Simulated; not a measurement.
# Rh3Ti3Si3, a composed functional: a self-consistent calculation at fixed positions

Program: an electronic-structure code (development build), plane waves with its own PAW datasets. The cell is a known structure type with other elements put in, then strained and with its atoms displaced. It was generated, and needn't be a real material.

## Input

Lengths are in Å, energies in eV and positions fractional. Keys for the starting density, mixing and convergence are left out.

```yaml
crystal:
  lattice:
    - [6.556661, -0.043262, -0.032702]
    - [-3.315796, 5.767181, -0.058135]
    - [-0.018324, -0.048193, 3.676067]
  atoms:
    - { symbol: Rh, position: [0.26141, 0.032588, 0.532713] }
    - { symbol: Rh, position: [0.757227, 0.746081, 0.500902] }
    - { symbol: Rh, position: [0.007528, 0.246682, 0.510559] }
    - { symbol: Ti, position: [0.577674, 0.999966, 0.045789] }
    - { symbol: Ti, position: [0.419392, 0.452964, 0.982935] }
    - { symbol: Ti, position: [0.041075, 0.614688, 0.949572] }
    - { symbol: Si, position: [0.338864, 0.695309, 0.52382] }
    - { symbol: Si, position: [0.677977, 0.339594, 0.556631] }
    - { symbol: Si, position: [0.983513, 0.977899, 0.014779] }
kpoints:
  mp_grid: { grid: [3, 3, 5], shift: [0.5, 0.0, 0.0] }
magnetization:
  spin_polarized: false
scf:
  occupations: { method: fermi_dirac, width: 0.1102 }
  lower_state_search: "off"
hamiltonian:
  pseudopotentials: { kind: paw }
  xc: { exchange: slater, correlation: lda }
basis:
  ecutwfc: 420
```

## Result

- Free energy: -28020.1403 eV per cell, -3113.3489 eV per atom (its zero depends on the PAW datasets)
- Energy extrapolated to zero smearing: -28019.9902 eV per cell
- Valence electrons: 99
- k-points at the start of the run: 23
- Spin: not polarised

Electrons near each atom are the smooth valence density's integral over a sphere (radii in Å: Rh 1.40, Ti 1.40, Si 1.40). The spheres may overlap, only waves up to 11 Å⁻¹ are summed, and the values aren't ionic charges.

| Atom | Electrons |
|---|---|
| Rh 1 | 16.48 |
| Rh 2 | 16.52 |
| Rh 3 | 16.37 |
| Ti 4 | 10.87 |
| Ti 5 | 10.80 |
| Ti 6 | 10.97 |
| Si 7 | 3.77 |
| Si 8 | 3.60 |
| Si 9 | 3.92 |

Long-wave Fourier components of the smooth valence density, as its integral over the cell times exp(-iG·r), in electrons:

| h k l | d, Å | Re | Im |
|---|---|---|---|
| 0 1 0 | 5.744 | 7.56 | 1.45 |
| 1 -1 0 | 5.727 | 9.13 | 1.16 |
| 1 0 0 | 5.662 | 6.41 | -3.03 |
| 0 0 1 | 3.675 | -14.1 | 5.34 |
| 1 -2 0 | 3.326 | -16.5 | -9.63 |
| 1 1 0 | 3.288 | -16.7 | -6.75 |
| 2 -1 0 | 3.278 | -13.8 | 9.14 |
| 0 1 -1 | 3.133 | -13.7 | 7.67 |
| 1 0 -1 | 3.114 | -18.4 | -5.32 |
| 1 -1 1 | 3.099 | -12.5 | 2.73 |
| 1 -1 -1 | 3.087 | -19.6 | 1.71 |
| 0 1 1 | 3.059 | -13.5 | 1.81 |
| 1 0 1 | 3.052 | -10.2 | 1.93 |
| 0 2 0 | 2.872 | 2.23 | -7.63 |

This state isn't known to be the ground state.
